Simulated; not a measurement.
# Sr2Cu6P5, PBE: a self-consistent calculation at fixed positions

Program: an electronic-structure code (development build), plane waves with its own PAW datasets. The cell is disordered. It was generated, and needn't be a real material.

## Input

Lengths are in Å, energies in eV and positions fractional. Keys for the starting density, mixing and convergence are left out.

```yaml
crystal:
  lattice:
    - [6.065396, 1.102316, -0.135228]
    - [0.871614, 5.146906, 0.21624]
    - [-0.044632, 2.236834, 7.118095]
  atoms:
    - { symbol: Sr, position: [0.450248, 0.239595, 0.879242] }
    - { symbol: Sr, position: [0.74432, 0.133162, 0.343193] }
    - { symbol: Cu, position: [0.070562, 0.42349, 0.336942] }
    - { symbol: Cu, position: [0.015016, 0.210682, 0.018496] }
    - { symbol: Cu, position: [0.636585, 0.606699, 0.993717] }
    - { symbol: Cu, position: [0.014752, 0.102086, 0.696822] }
    - { symbol: Cu, position: [0.05223, 0.594015, 0.612702] }
    - { symbol: Cu, position: [0.217654, 0.713111, 0.007915] }
    - { symbol: P, position: [0.3958, 0.530956, 0.457259] }
    - { symbol: P, position: [0.347087, 0.057666, 0.250652] }
    - { symbol: P, position: [0.734456, 0.879412, 0.716576] }
    - { symbol: P, position: [0.686838, 0.535712, 0.623077] }
    - { symbol: P, position: [0.844187, 0.845023, 0.091738] }
kpoints:
  mp_grid: { grid: [3, 4, 3], shift: [0.5, 0.5, 0.5] }
magnetization:
  spin_polarized: false
scf:
  occupations: { method: fermi_dirac }
  lower_state_search: "off"
hamiltonian:
  pseudopotentials: { kind: paw }
  xc: pbe
basis:
  ecutwfc: 420
```

## Result

- Free energy: -50615.8044 eV per cell, -3893.5234 eV per atom (its zero depends on the PAW datasets)
- Energy extrapolated to zero smearing: -50615.7215 eV per cell
- Valence electrons: 159
- k-points at the start of the run: 18
- Spin: not polarised

Electrons near each atom are the smooth valence density's integral over a sphere (radii in Å: Sr 1.40, Cu 1.40, P 1.39). The spheres may overlap, only waves up to 11 Å⁻¹ are summed, and the values aren't ionic charges.

| Atom | Electrons |
|---|---|
| Sr 1 | 8.39 |
| Sr 2 | 8.35 |
| Cu 3 | 18.65 |
| Cu 4 | 18.62 |
| Cu 5 | 18.78 |
| Cu 6 | 18.62 |
| Cu 7 | 18.84 |
| Cu 8 | 18.61 |
| P 9 | 4.62 |
| P 10 | 4.47 |
| P 11 | 4.85 |
| P 12 | 4.83 |
| P 13 | 4.75 |

Long-wave Fourier components of the smooth valence density, as its integral over the cell times exp(-iG·r), in electrons:

| h k l | d, Å | Re | Im |
|---|---|---|---|
| 0 0 1 | 7.000 | 22.0 | 9.21 |
| 1 0 0 | 5.773 | 46.6 | -9.98 |
| 1 0 -1 | 4.684 | -13.7 | -7.62 |
| 0 1 1 | 4.661 | -1.32 | 18.2 |
| 0 1 0 | 4.612 | -22.2 | -4.90 |
| 1 1 0 | 4.442 | 3.54 | -12.1 |
| 1 1 1 | 4.283 | 22.9 | -13.9 |
| 1 0 1 | 4.255 | -18.1 | 5.94 |
| 0 0 2 | 3.500 | 25.7 | -8.78 |
| 0 1 2 | 3.413 | -5.58 | 17.7 |
| 1 1 -1 | 3.378 | 21.7 | -38.6 |
| 0 1 -1 | 3.356 | 8.94 | -0.62 |
| 1 -1 -1 | 3.202 | 7.38 | -16.2 |
| 1 1 2 | 3.175 | 12.3 | -22.4 |

This state isn't known to be the ground state.
